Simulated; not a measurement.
# O6Ga2In2, r2SCAN: a self-consistent calculation at fixed positions

Program: an electronic-structure code (development build), plane waves with its own PAW datasets. The cell is a slab in vacuum. It was generated, and needn't be a real material.

## Input

Lengths are in Å, energies in eV and positions fractional. Keys for the starting density, mixing and convergence are left out.

```yaml
crystal:
  lattice:
    - [3.319933, 0.0, 0.0]
    - [1.623582, -2.871051, 0.0]
    - [0.0, 0.0, 21.38582]
  atoms:
    - { symbol: O, position: [0.361353, 0.358427, 0.524842] }
    - { symbol: O, position: [0.693435, 0.761808, 0.236495] }
    - { symbol: O, position: [0.382115, 0.316434, 0.141453] }
    - { symbol: O, position: [0.709164, 0.598314, 0.43101] }
    - { symbol: O, position: [0.008291, 0.870734, 0.046851] }
    - { symbol: O, position: [0.046737, 0.979843, 0.320969] }
    - { symbol: Ga, position: [0.280585, 0.348452, 0.051469] }
    - { symbol: Ga, position: [0.674215, 0.691138, 0.325114] }
    - { symbol: In, position: [0.070666, 0.938405, 0.466404] }
    - { symbol: In, position: [0.029549, 0.990882, 0.166573] }
kpoints:
  mp_grid: { grid: [6, 6, 1], shift: [0.0, 0.0, 0.0] }
magnetization:
  spin_polarized: false
scf:
  occupations: { method: fermi_dirac }
  lower_state_search: "off"
hamiltonian:
  pseudopotentials: { kind: paw }
  xc: r2scan
basis:
  ecutwfc: 500
```

## Result

- Free energy: -22210.8240 eV per cell, -2221.0824 eV per atom (its zero depends on the PAW datasets)
- Energy extrapolated to zero smearing: -22210.7454 eV per cell
- Valence electrons: 88
- k-points at the start of the run: 20
- Spin: not polarised

Electrons near each atom are the smooth valence density's integral over a sphere (radii in Å: O 0.95, Ga 1.40, In 1.40). The spheres may overlap, only waves up to 11 Å⁻¹ are summed, and the values aren't ionic charges.

| Atom | Electrons |
|---|---|
| O 1 | 5.50 |
| O 2 | 5.68 |
| O 3 | 5.94 |
| O 4 | 5.79 |
| O 5 | 5.98 |
| O 6 | 5.78 |
| Ga 7 | 13.76 |
| Ga 8 | 12.82 |
| In 9 | 11.78 |
| In 10 | 11.91 |

Long-wave Fourier components of the smooth valence density, as its integral over the cell times exp(-iG·r), in electrons:

| h k l | d, Å | Re | Im |
|---|---|---|---|
| 0 0 1 | 21.386 | -3.77 | -48.6 |
| 0 0 2 | 10.693 | 11.2 | -5.86 |
| 0 0 3 | 7.129 | -6.25 | -17.6 |
| 0 0 4 | 5.346 | 6.12 | -8.63 |
| 0 0 5 | 4.277 | -11.3 | -5.66 |
| 0 0 6 | 3.564 | 17.3 | -0.42 |
| 0 0 7 | 3.055 | -1.71 | -31.0 |
| 1 0 0 | 2.890 | 8.01 | -4.73 |
| 0 1 0 | 2.871 | 5.37 | 7.56 |
| 1 0 1 | 2.864 | 6.66 | -15.6 |
| 1 0 -1 | 2.864 | -3.86 | -6.74 |
| 1 1 0 | 2.858 | 2.07 | 3.83 |
| 0 1 1 | 2.845 | 9.81 | -17.1 |
| 0 1 -1 | 2.845 | -10.6 | -5.36 |

This state isn't known to be the ground state.
